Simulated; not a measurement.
# Ge2Te2O6H2, PBE: a self-consistent calculation at fixed positions

Program: an electronic-structure code (development build), plane waves with its own PAW datasets. The cell is disordered. It was generated, and needn't be a real material.

## Input

Lengths are in Å, energies in eV and positions fractional. Keys for the starting density, mixing and convergence are left out.

```yaml
crystal:
  lattice:
    - [6.895381, 0.375925, 0.381142]
    - [-0.462694, 5.86973, -0.45081]
    - [-1.340324, -0.469065, 5.069121]
  atoms:
    - { symbol: Ge, position: [0.259736, 0.528599, 0.951622] }
    - { symbol: Ge, position: [0.394774, 0.125905, 0.61297] }
    - { symbol: Te, position: [0.668541, 0.602684, 0.742244] }
    - { symbol: Te, position: [0.925544, 0.121112, 0.912793] }
    - { symbol: O, position: [0.845221, 0.897811, 0.39305] }
    - { symbol: O, position: [0.128811, 0.848579, 0.264591] }
    - { symbol: O, position: [0.763049, 0.259171, 0.363305] }
    - { symbol: O, position: [0.271316, 0.562062, 0.460695] }
    - { symbol: O, position: [0.519967, 0.849074, 0.245919] }
    - { symbol: O, position: [0.913893, 0.546327, 0.22614] }
    - { symbol: H, position: [0.466011, 0.367903, 0.305467] }
    - { symbol: H, position: [0.067132, 0.305848, 0.385533] }
kpoints:
  mp_grid: { grid: [3, 3, 4], shift: [0.5, 0.5, 0.5] }
magnetization:
  spin_polarized: false
scf:
  occupations: { method: fermi_dirac }
  lower_state_search: "off"
hamiltonian:
  pseudopotentials: { kind: paw }
  xc: pbe
basis:
  ecutwfc: 420
```

## Result

- Free energy: -25958.5195 eV per cell, -2163.2100 eV per atom (its zero depends on the PAW datasets)
- Energy extrapolated to zero smearing: -25958.3738 eV per cell
- Valence electrons: 98
- k-points at the start of the run: 18
- Spin: not polarised

Electrons near each atom are the smooth valence density's integral over a sphere (radii in Å: Ge 1.40, Te 1.40, O 0.95, H 0.66). The spheres may overlap, only waves up to 11 Å⁻¹ are summed, and the values aren't ionic charges.

| Atom | Electrons |
|---|---|
| Ge 1 | 12.21 |
| Ge 2 | 12.18 |
| Te 3 | 13.65 |
| Te 4 | 13.67 |
| O 5 | 5.15 |
| O 6 | 5.22 |
| O 7 | 5.20 |
| O 8 | 5.26 |
| O 9 | 5.23 |
| O 10 | 5.18 |
| H 11 | 0.44 |
| H 12 | 0.39 |

Long-wave Fourier components of the smooth valence density, as its integral over the cell times exp(-iG·r), in electrons:

| h k l | d, Å | Re | Im |
|---|---|---|---|
| 1 0 0 | 6.756 | 0.80 | 1.88 |
| 0 1 0 | 5.835 | -5.16 | 1.43 |
| 0 0 1 | 5.093 | -0.81 | 4.33 |
| 1 0 -1 | 4.557 | 14.6 | 8.80 |
| 1 -1 0 | 4.552 | 4.52 | 9.42 |
| 1 1 0 | 4.292 | 5.27 | 1.87 |
| 0 1 -1 | 4.161 | -16.6 | 5.08 |
| 1 1 -1 | 3.770 | 4.85 | 1.90 |
| 1 0 1 | 3.707 | 12.0 | -12.0 |
| 0 1 1 | 3.578 | 1.44 | -3.99 |
| 1 -1 -1 | 3.436 | 1.44 | 2.78 |
| 2 0 0 | 3.378 | -10.1 | 14.9 |
| 1 -1 1 | 3.353 | 3.26 | 36.2 |
| 2 0 -1 | 3.138 | 3.10 | 2.16 |

This state isn't known to be the ground state.
